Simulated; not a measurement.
# Sb2Bi4S8Br2, RPBE: a self-consistent calculation at fixed positions

Program: an electronic-structure code (development build), plane waves with its own PAW datasets. The cell is a known structure type with other elements put in, at an estimated volume. It was generated, and needn't be a real material.

## Input

Lengths are in Å, energies in eV and positions fractional. Keys for the starting density, mixing and convergence are left out.

```yaml
crystal:
  lattice:
    - [0.0, 4.002659, 0.0]
    - [10.134101, -2.001329, 0.0]
    - [-4.645224, 2.001329, -10.258199]
  atoms:
    - { symbol: Sb, position: [0.8375, 0.1126, 0.4376] }
    - { symbol: Sb, position: [0.1625, 0.8874, 0.5624] }
    - { symbol: Bi, position: [0.20117, 0.30474, 0.9024] }
    - { symbol: Bi, position: [0.79883, 0.69526, 0.0976] }
    - { symbol: Bi, position: [0.5478, 0.3252, 0.2296] }
    - { symbol: Bi, position: [0.4522, 0.6748, 0.7704] }
    - { symbol: S, position: [0.2851, 0.9169, 0.3467] }
    - { symbol: S, position: [0.7149, 0.0831, 0.6533] }
    - { symbol: S, position: [0.5941, 0.1646, 0.9764] }
    - { symbol: S, position: [0.4059, 0.8354, 0.0236] }
    - { symbol: S, position: [0.1784, 0.5019, 0.1451] }
    - { symbol: S, position: [0.8216, 0.4981, 0.8549] }
    - { symbol: S, position: [0.9592, 0.1366, 0.2182] }
    - { symbol: S, position: [0.0408, 0.8634, 0.7818] }
    - { symbol: Br, position: [0.3964, 0.3278, 0.535] }
    - { symbol: Br, position: [0.6036, 0.6722, 0.465] }
kpoints:
  mp_grid: { grid: [5, 2, 2], shift: [0.5, 0.5, 0.5] }
magnetization:
  spin_polarized: false
scf:
  occupations: { method: fermi_dirac }
  lower_state_search: "off"
hamiltonian:
  pseudopotentials: { kind: paw }
  xc: rpbe
basis:
  ecutwfc: 420
```

## Result

- Free energy: -75462.7910 eV per cell, -4716.4244 eV per atom (its zero depends on the PAW datasets)
- Energy extrapolated to zero smearing: -75462.7895 eV per cell
- Valence electrons: 152
- k-points at the start of the run: 10
- Spin: not polarised

Electrons near each atom are the smooth valence density's integral over a sphere (radii in Å: Sb 1.40, Bi 1.40, S 1.32, Br 1.40). The spheres may overlap, only waves up to 11 Å⁻¹ are summed, and the values aren't ionic charges.

| Atom | Electrons |
|---|---|
| Sb 1 | 12.97 |
| Sb 2 | 12.97 |
| Bi 3 | 12.62 |
| Bi 4 | 12.62 |
| Bi 5 | 12.63 |
| Bi 6 | 12.63 |
| S 7 | 5.32 |
| S 8 | 5.32 |
| S 9 | 5.22 |
| S 10 | 5.22 |
| S 11 | 5.26 |
| S 12 | 5.26 |
| S 13 | 5.28 |
| S 14 | 5.28 |
| Br 15 | 6.10 |
| Br 16 | 6.10 |

Long-wave Fourier components of the smooth valence density, as its integral over the cell times exp(-iG·r), in electrons:

| h k l | d, Å | Re | Im |
|---|---|---|---|
| 0 0 1 | 10.258 | 1.53 | 0.00 |
| 0 1 0 | 9.232 | 4.83 | 0.00 |
| 0 1 -1 | 8.935 | -12.0 | 0.00 |
| 0 1 1 | 5.779 | -39.5 | 0.00 |
| 0 1 -2 | 5.562 | -3.31 | 0.00 |
| 0 0 2 | 5.129 | 6.77 | 0.00 |
| 0 2 -1 | 5.063 | -13.3 | 0.00 |
| 0 2 0 | 4.616 | -24.0 | 0.00 |
| 0 2 -2 | 4.468 | -4.58 | 0.00 |
| 1 -1 1 | 3.906 | -5.84 | 0.00 |
| 1 0 0 | 3.906 | -5.84 | 0.00 |
| 0 1 2 | 3.858 | 28.7 | 0.00 |
| 1 0 1 | 3.782 | 11.2 | 0.00 |
| 1 -1 0 | 3.782 | 11.2 | 0.00 |

This state isn't known to be the ground state.
